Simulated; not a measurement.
# Lu2Sr2Cu2S6Se, r2SCAN: a self-consistent calculation at fixed positions

Program: an electronic-structure code (development build), plane waves with its own PAW datasets. The cell is a crystal's, with a point defect. It was generated, and needn't be a real material.

## Input

Lengths are in Å, energies in eV and positions fractional. Keys for the starting density, mixing and convergence are left out.

```yaml
crystal:
  lattice:
    - [4.057073, -0.019679, -0.019794]
    - [2.061117, -6.69999, -0.030829]
    - [0.050714, -0.032393, -10.406473]
  atoms:
    - { symbol: Lu, position: [0.043975, 0.990624, 0.966223] }
    - { symbol: Lu, position: [0.014064, 0.017363, 0.486445] }
    - { symbol: Sr, position: [0.749201, 0.511302, 0.7523] }
    - { symbol: Sr, position: [0.259525, 0.499972, 0.236777] }
    - { symbol: Cu, position: [0.408757, 0.080321, 0.75647] }
    - { symbol: Cu, position: [0.503019, 0.950483, 0.241666] }
    - { symbol: S, position: [0.355698, 0.247713, 0.940224] }
    - { symbol: S, position: [0.676501, 0.700308, 0.447221] }
    - { symbol: S, position: [0.565934, 0.745445, 0.069501] }
    - { symbol: S, position: [0.349029, 0.240959, 0.576598] }
    - { symbol: S, position: [0.071694, 0.870545, 0.760104] }
    - { symbol: S, position: [0.832427, 0.167224, 0.248813] }
    - { symbol: Se, position: [0.849972, 0.456272, 0.057677] }
kpoints:
  mp_grid: { grid: [5, 3, 2], shift: [0.5, 0.5, 0.0] }
magnetization:
  spin_polarized: false
scf:
  occupations: { method: fermi_dirac }
  lower_state_search: "off"
hamiltonian:
  pseudopotentials: { kind: paw }
  xc: r2scan
basis:
  ecutwfc: 500
```

## Result

- Free energy: -60789.5415 eV per cell, -4676.1186 eV per atom (its zero depends on the PAW datasets)
- Energy extrapolated to zero smearing: -60789.5411 eV per cell
- Valence electrons: 160
- k-points at the start of the run: 16
- Spin: not polarised

Electrons near each atom are the smooth valence density's integral over a sphere (radii in Å: Lu 1.40, Sr 1.40, Cu 1.40, S 1.32, Se 1.40). The spheres may overlap, only waves up to 11 Å⁻¹ are summed, and the values aren't ionic charges.

| Atom | Electrons |
|---|---|
| Lu 1 | 23.12 |
| Lu 2 | 22.72 |
| Sr 3 | 7.94 |
| Sr 4 | 8.18 |
| Cu 5 | 18.98 |
| Cu 6 | 18.52 |
| S 7 | 5.59 |
| S 8 | 5.25 |
| S 9 | 5.82 |
| S 10 | 5.52 |
| S 11 | 5.59 |
| S 12 | 5.44 |
| Se 13 | 15.66 |

Long-wave Fourier components of the smooth valence density, as its integral over the cell times exp(-iG·r), in electrons:

| h k l | d, Å | Re | Im |
|---|---|---|---|
| 0 0 1 | 10.406 | 16.9 | -2.04 |
| 0 1 0 | 6.690 | 52.2 | -8.68 |
| 0 1 1 | 5.643 | 0.35 | 7.88 |
| 0 1 -1 | 5.612 | -22.1 | -8.10 |
| 0 0 2 | 5.203 | 5.92 | 1.20 |
| 0 1 2 | 4.119 | 3.78 | 19.5 |
| 0 1 -2 | 4.095 | 6.95 | -19.9 |
| 1 1 0 | 3.893 | -0.71 | -25.9 |
| 1 0 0 | 3.872 | 11.1 | -4.92 |
| 1 1 1 | 3.659 | -4.92 | -9.95 |
| 1 0 1 | 3.638 | 13.7 | 7.25 |
| 1 1 -1 | 3.633 | -3.46 | -12.2 |
| 1 0 -1 | 3.620 | -7.64 | -0.88 |
| 0 0 3 | 3.469 | -4.16 | -3.74 |

This state isn't known to be the ground state.
